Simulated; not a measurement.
# Ga2O6La2, PBE: a self-consistent calculation at fixed positions

Program: an electronic-structure code (development build), plane waves with its own PAW datasets. The cell is disordered. It was generated, and needn't be a real material.

## Input

Lengths are in Å, energies in eV and positions fractional. Keys for the starting density, mixing and convergence are left out.

```yaml
crystal:
  lattice:
    - [4.930898, 0.164137, -0.766502]
    - [-0.374283, 4.623526, 0.563144]
    - [1.030185, -0.25104, 5.594377]
  atoms:
    - { symbol: Ga, position: [0.606551, 0.738551, 0.490653] }
    - { symbol: Ga, position: [0.974162, 0.848836, 0.926867] }
    - { symbol: O, position: [0.368422, 0.375168, 0.48707] }
    - { symbol: O, position: [0.799891, 0.537027, 0.75368] }
    - { symbol: O, position: [0.212732, 0.039721, 0.510835] }
    - { symbol: O, position: [0.078617, 0.431902, 0.630199] }
    - { symbol: O, position: [0.385447, 0.733833, 0.201632] }
    - { symbol: O, position: [0.991935, 0.771898, 0.582707] }
    - { symbol: La, position: [0.489002, 0.111249, 0.864625] }
    - { symbol: La, position: [0.983554, 0.339222, 0.209713] }
kpoints:
  mp_grid: { grid: [4, 4, 3], shift: [0.0, 0.5, 0.5] }
magnetization:
  spin_polarized: false
scf:
  occupations: { method: fermi_dirac }
  lower_state_search: "off"
hamiltonian:
  pseudopotentials: { kind: paw }
  xc: pbe
basis:
  ecutwfc: 420
```

## Result

- Free energy: -23456.3906 eV per cell, -2345.6391 eV per atom (its zero depends on the PAW datasets)
- Energy extrapolated to zero smearing: -23456.3035 eV per cell
- Valence electrons: 84
- k-points at the start of the run: 24
- Spin: not polarised

Electrons near each atom are the smooth valence density's integral over a sphere (radii in Å: Ga 1.40, O 0.95, La 1.40). The spheres may overlap, only waves up to 11 Å⁻¹ are summed, and the values aren't ionic charges.

| Atom | Electrons |
|---|---|
| Ga 1 | 12.54 |
| Ga 2 | 12.53 |
| O 3 | 5.65 |
| O 4 | 5.78 |
| O 5 | 5.60 |
| O 6 | 5.56 |
| O 7 | 5.55 |
| O 8 | 5.71 |
| La 9 | 8.38 |
| La 10 | 8.33 |

Long-wave Fourier components of the smooth valence density, as the integral over the cell of the density times exp(-iG·r), in electrons:

| h k l | d, Å | Re | Im |
|---|---|---|---|
| 0 0 1 | 5.681 | -11.6 | 9.53 |
| 1 0 0 | 4.980 | 7.37 | -1.06 |
| 0 1 0 | 4.654 | -0.94 | 14.0 |
| 1 0 1 | 3.803 | 2.70 | 10.2 |
| 0 1 1 | 3.715 | 6.74 | -0.57 |
| 1 0 -1 | 3.690 | 14.5 | -2.44 |
| 1 -1 0 | 3.519 | 8.60 | -4.78 |
| 0 1 -1 | 3.495 | 10.5 | -4.18 |
| 1 1 0 | 3.292 | -10.2 | -3.14 |
| 1 -1 -1 | 3.027 | -25.3 | -10.7 |
| 1 -1 1 | 2.958 | 7.06 | -4.30 |
| 1 1 1 | 2.931 | 0.08 | 3.40 |
| 0 0 2 | 2.841 | 12.9 | 0.02 |
| 1 1 -1 | 2.772 | 18.9 | 16.4 |

This state isn't known to be the ground state.
